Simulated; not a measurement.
# Cu2Na2Te2, r2SCAN: a self-consistent calculation at fixed positions

Program: an electronic-structure code (development build), plane waves with its own PAW datasets. The cell is a slab in vacuum. It was generated, and needn't be a real material.

## Input

Lengths are in Å, energies in eV and positions fractional. Keys for the starting density, mixing and convergence are left out.

```yaml
crystal:
  lattice:
    - [7.113321, 0.0, 0.0]
    - [0.001533, 4.479201, 0.0]
    - [0.0, 0.0, 17.61336736]
  atoms:
    - { symbol: Cu, position: [0.503551, 0.753362, 0.43920689] }
    - { symbol: Cu, position: [0.481329, 0.246323, 0.56196326] }
    - { symbol: Na, position: [0.169569, 0.247718, 0.43615088] }
    - { symbol: Na, position: [0.818382, 0.772521, 0.55919279] }
    - { symbol: Te, position: [0.72039, 0.248268, 0.43546596] }
    - { symbol: Te, position: [0.273522, 0.702183, 0.56453404] }
kpoints:
  mp_grid: { grid: [3, 4, 1], shift: [0.5, 0.5, 0.0] }
magnetization:
  spin_polarized: false
scf:
  occupations: { method: fermi_dirac }
hamiltonian:
  pseudopotentials: { kind: paw }
  xc: r2scan
basis:
  ecutwfc: 500
efield:
  axis: 3
  dipole_correction: true
```

## Result

- Free energy: -30230.7566 eV per cell, -5038.4594 eV per atom (its zero depends on the PAW datasets)
- Energy extrapolated to zero smearing: -30230.7562 eV per cell
- Valence electrons: 88
- k-points at the start of the run: 6
- Spin: not polarised

Electrons near each atom are the smooth valence density's integral over a sphere (radii in Å: Cu 1.40, Na 1.40, Te 1.40). The spheres may overlap, only waves up to 11 Å⁻¹ are summed, and the values aren't ionic charges.

| Atom | Electrons |
|---|---|
| Cu 1 | 18.27 |
| Cu 2 | 18.31 |
| Na 3 | 8.19 |
| Na 4 | 8.19 |
| Te 5 | 14.12 |
| Te 6 | 14.15 |

Long-wave Fourier components of the smooth valence density, as its integral over the cell times exp(-iG·r), in electrons:

| h k l | d, Å | Re | Im |
|---|---|---|---|
| 0 0 1 | 17.613 | -80.2 | -0.11 |
| 0 0 2 | 8.807 | 59.1 | 0.17 |
| 1 0 0 | 7.113 | -33.3 | -1.51 |
| 1 0 1 | 6.596 | 37.2 | 1.14 |
| 1 0 -1 | 6.596 | 23.8 | 1.47 |
| 0 0 3 | 5.871 | -30.3 | -0.14 |
| 1 0 2 | 5.534 | -34.2 | -0.50 |
| 1 0 -2 | 5.534 | -11.4 | -1.00 |
| 1 0 3 | 4.528 | 24.9 | -0.20 |
| 1 0 -3 | 4.528 | -0.73 | 0.20 |
| 0 1 0 | 4.479 | -1.63 | -0.64 |
| 0 0 4 | 4.403 | 0.33 | 0.02 |
| 0 1 1 | 4.341 | -1.06 | -0.69 |
| 0 1 -1 | 4.341 | 3.95 | 1.58 |

This state isn't known to be the ground state.
